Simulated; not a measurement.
# Sb2Te4Ni4, HSE06: a self-consistent calculation at fixed positions

Program: an electronic-structure code (development build), plane waves with its own PAW datasets. The cell matches entry 1533053 of the Crystallography Open Database, at 1.003 times its volume per atom.

## Input

Lengths are in Å, energies in eV and positions fractional. Keys for the starting density, mixing and convergence are left out.

```yaml
crystal:
  lattice:
    - [3.906756, 0.0, 0.0]
    - [-1.953378, 3.383352, 0.0]
    - [0.0, 0.0, 15.649043]
  atoms:
    - { symbol: Sb, position: [0.3333, 0.6667, 0.25] }
    - { symbol: Sb, position: [0.6666, 0.3333, 0.75] }
    - { symbol: Te, position: [0.3333, 0.6667, 0.58729] }
    - { symbol: Te, position: [0.6666, 0.3333, 0.08729] }
    - { symbol: Te, position: [0.3333, 0.6667, 0.91271] }
    - { symbol: Te, position: [0.6667, 0.3334, 0.41271] }
    - { symbol: Ni, position: [0.0, 0.0, 0.1658] }
    - { symbol: Ni, position: [0.0, 0.0, 0.6658] }
    - { symbol: Ni, position: [0.0, 0.0, 0.3342] }
    - { symbol: Ni, position: [0.0, 0.0, 0.8342] }
kpoints:
  mp_grid: { grid: [3, 3, 1], shift: [0, 0, 0] }
magnetization:
  spin_polarized: false
scf:
  occupations: { method: fermi_dirac }
hamiltonian:
  pseudopotentials: { kind: paw }
  xc: hse06
basis:
  ecutwfc: 420
```

## Result

The hybrid ran on the mesh above. Its free energy and density were then corrected to a 5×5×2 mesh, by adding the change that a PBE run showed between the two meshes.

- Free energy: -64268.6772 eV per cell, -6426.8677 eV per atom (its zero depends on the PAW datasets)
- Valence electrons: 166
- k-points at the start of the run: 5
- Spin: not polarised

Electrons near each atom are the smooth valence density's integral over a sphere (radii in Å: Sb 1.40, Te 1.40, Ni 1.38). The spheres may overlap, only waves up to 11 Å⁻¹ are summed, and the values aren't ionic charges.

| Atom | Electrons |
|---|---|
| Sb 1 | 13.19 |
| Sb 2 | 13.19 |
| Te 3 | 14.11 |
| Te 4 | 14.11 |
| Te 5 | 14.11 |
| Te 6 | 14.11 |
| Ni 7 | 17.94 |
| Ni 8 | 17.94 |
| Ni 9 | 17.94 |
| Ni 10 | 17.94 |

Long-wave Fourier components of the smooth valence density, as its integral over the cell times exp(-iG·r), in electrons:

| h k l | d, Å | Re | Im |
|---|---|---|---|
| 0 0 2 | 7.824 | -34.3 | 0.00 |
| 0 0 4 | 3.912 | -36.7 | 0.00 |
| 0 1 0 | 3.383 | 27.5 | 0.00 |
| 1 0 0 | 3.383 | 27.4 | -0.01 |
| 1 -1 0 | 3.383 | 27.4 | -0.01 |
| 0 1 1 | 3.307 | -1.81 | 0.00 |
| 0 1 -1 | 3.307 | 1.82 | -0.01 |
| 1 0 1 | 3.307 | 1.81 | -0.01 |
| 1 0 -1 | 3.307 | -1.82 | 0.00 |
| 1 -1 1 | 3.307 | -1.81 | 0.00 |
| 1 -1 -1 | 3.307 | 1.81 | 0.00 |
| 0 1 2 | 3.106 | -27.0 | 0.00 |
| 0 1 -2 | 3.106 | -27.0 | 0.01 |
| 1 0 2 | 3.106 | -27.0 | 0.01 |

This state isn't known to be the ground state.
